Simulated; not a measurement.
# Cs2Ag2Cl4, PBE: a self-consistent calculation at fixed positions

Program: an electronic-structure code (development build), plane waves with its own PAW datasets. The cell is a known structure type with other elements put in, at an estimated volume. It was generated, and needn't be a real material.

## Input

Lengths are in Å, energies in eV and positions fractional. Keys for the starting density, mixing and convergence are left out.

```yaml
crystal:
  lattice:
    - [0.0, 4.403018, 0.0]
    - [9.572407, -2.201509, 0.0]
    - [0.0, 0.0, -5.722952]
  atoms:
    - { symbol: Cs, position: [0.583, 0.166, 0.75] }
    - { symbol: Cs, position: [0.417, 0.834, 0.25] }
    - { symbol: Ag, position: [0.2, 0.4, 0.25] }
    - { symbol: Ag, position: [0.8, 0.6, 0.75] }
    - { symbol: Cl, position: [0.929, 0.858, 0.75] }
    - { symbol: Cl, position: [0.071, 0.142, 0.25] }
    - { symbol: Cl, position: [0.22, 0.44, 0.75] }
    - { symbol: Cl, position: [0.78, 0.56, 0.25] }
kpoints:
  mp_grid: { grid: [4, 2, 3], shift: [0.0, 0.0, 0.0] }
magnetization:
  spin_polarized: false
scf:
  occupations: { method: cold, width: 0.0372 }
  lower_state_search: "off"
hamiltonian:
  pseudopotentials: { kind: paw }
  xc: pbe
basis:
  ecutwfc: 420
```

## Result

- Free energy: -30850.4057 eV per cell, -3856.3007 eV per atom (its zero depends on the PAW datasets)
- Energy extrapolated to zero smearing: -30850.4057 eV per cell
- Valence electrons: 84
- k-points at the start of the run: 12
- Spin: not polarised

Electrons near each atom are the smooth valence density's integral over a sphere (radii in Å: Cs 1.40, Ag 1.40, Cl 1.28). The spheres may overlap, only waves up to 11 Å⁻¹ are summed, and the values aren't ionic charges.

| Atom | Electrons |
|---|---|
| Cs 1 | 6.69 |
| Cs 2 | 6.69 |
| Ag 3 | 17.92 |
| Ag 4 | 17.92 |
| Cl 5 | 6.23 |
| Cl 6 | 6.23 |
| Cl 7 | 6.20 |
| Cl 8 | 6.20 |

Long-wave Fourier components of the smooth valence density, as its integral over the cell times exp(-iG·r), in electrons:

| h k l | d, Å | Re | Im |
|---|---|---|---|
| 0 1 0 | 9.572 | -25.4 | 0.00 |
| 0 1 1 | 4.912 | -13.6 | 0.00 |
| 0 1 -1 | 4.912 | 13.6 | 0.00 |
| 0 2 0 | 4.786 | 9.92 | 0.00 |
| 1 0 0 | 4.291 | 11.9 | 0.00 |
| 1 -1 0 | 4.291 | 11.9 | 0.00 |
| 0 2 1 | 3.671 | 19.5 | 0.00 |
| 0 2 -1 | 3.671 | -19.5 | 0.00 |
| 1 1 0 | 3.624 | -25.7 | 0.00 |
| 1 -2 0 | 3.624 | -25.7 | 0.00 |
| 1 0 1 | 3.433 | -25.4 | 0.00 |
| 1 0 -1 | 3.433 | 25.4 | 0.00 |
| 1 -1 1 | 3.433 | 25.4 | 0.00 |
| 1 -1 -1 | 3.433 | -25.4 | 0.00 |

This state isn't known to be the ground state.
